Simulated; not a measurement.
# Y2Se6Ag2K2, PBE: a self-consistent calculation at fixed positions

Program: an electronic-structure code (development build), plane waves with its own PAW datasets. The cell is a known structure type with other elements put in, then strained and with its atoms displaced. It was generated, and needn't be a real material.

## Input

Lengths are in Å, energies in eV and positions fractional. Keys for the starting density, mixing and convergence are left out.

```yaml
crystal:
  lattice:
    - [4.308103, -0.013332, -0.026537]
    - [2.176115, -7.179854, -0.029848]
    - [0.066583, -0.025138, -10.859338]
  atoms:
    - { symbol: "Y", position: [0.070612, 0.966415, 0.988375] }
    - { symbol: "Y", position: [0.001303, 0.018762, 0.488264] }
    - { symbol: Se, position: [0.547867, 0.731021, 0.933102] }
    - { symbol: Se, position: [0.406877, 0.247611, 0.454135] }
    - { symbol: Se, position: [0.433725, 0.272091, 0.024917] }
    - { symbol: Se, position: [0.659727, 0.697197, 0.546554] }
    - { symbol: Ag, position: [0.51761, 0.931975, 0.744295] }
    - { symbol: Ag, position: [0.552322, 0.051849, 0.243216] }
    - { symbol: Se, position: [0.02928, 0.846072, 0.260255] }
    - { symbol: Se, position: [0.917723, 0.129527, 0.736042] }
    - { symbol: K, position: [0.249915, 0.535047, 0.752917] }
    - { symbol: K, position: [0.764197, 0.511776, 0.243641] }
kpoints:
  mp_grid: { grid: [5, 3, 2], shift: [0.0, 0.0, 0.5] }
magnetization:
  spin_polarized: false
scf:
  occupations: { method: fermi_dirac }
  lower_state_search: "off"
hamiltonian:
  pseudopotentials: { kind: paw }
  xc: pbe
basis:
  ecutwfc: 420
```

## Result

- Free energy: -58779.3154 eV per cell, -4898.2763 eV per atom (its zero depends on the PAW datasets)
- Energy extrapolated to zero smearing: -58779.1752 eV per cell
- Valence electrons: 174
- k-points at the start of the run: 15
- Spin: not polarised

Electrons near each atom are the smooth valence density's integral over a sphere (radii in Å: Y 1.40, Se 1.40, Ag 1.40, K 1.40). The spheres may overlap, only waves up to 11 Å⁻¹ are summed, and the values aren't ionic charges.

| Atom | Electrons |
|---|---|
| Y 1 | 8.94 |
| Y 2 | 8.85 |
| Se 3 | 15.27 |
| Se 4 | 15.06 |
| Se 5 | 14.87 |
| Se 6 | 14.86 |
| Ag 7 | 18.15 |
| Ag 8 | 18.25 |
| Se 9 | 15.32 |
| Se 10 | 15.06 |
| K 11 | 7.85 |
| K 12 | 7.83 |

Long-wave Fourier components of the smooth valence density, as its integral over the cell times exp(-iG·r), in electrons:

| h k l | d, Å | Re | Im |
|---|---|---|---|
| 0 0 1 | 10.859 | -1.99 | 3.97 |
| 0 1 0 | 7.173 | 45.5 | 5.46 |
| 0 1 1 | 5.998 | -8.64 | 1.62 |
| 0 1 -1 | 5.973 | 6.49 | 2.85 |
| 0 0 2 | 5.429 | -12.2 | 4.95 |
| 0 1 2 | 4.339 | -26.8 | -7.01 |
| 0 1 -2 | 4.320 | -21.1 | -9.83 |
| 1 1 0 | 4.133 | -11.9 | 7.49 |
| 1 0 0 | 4.119 | -33.4 | 9.77 |
| 1 1 1 | 3.879 | 33.9 | 1.93 |
| 1 0 1 | 3.865 | -8.56 | -12.8 |
| 1 1 -1 | 3.846 | -19.7 | -2.97 |
| 1 0 -1 | 3.838 | -7.94 | -3.22 |
| 0 0 3 | 3.619 | 3.10 | 6.33 |

This state isn't known to be the ground state.
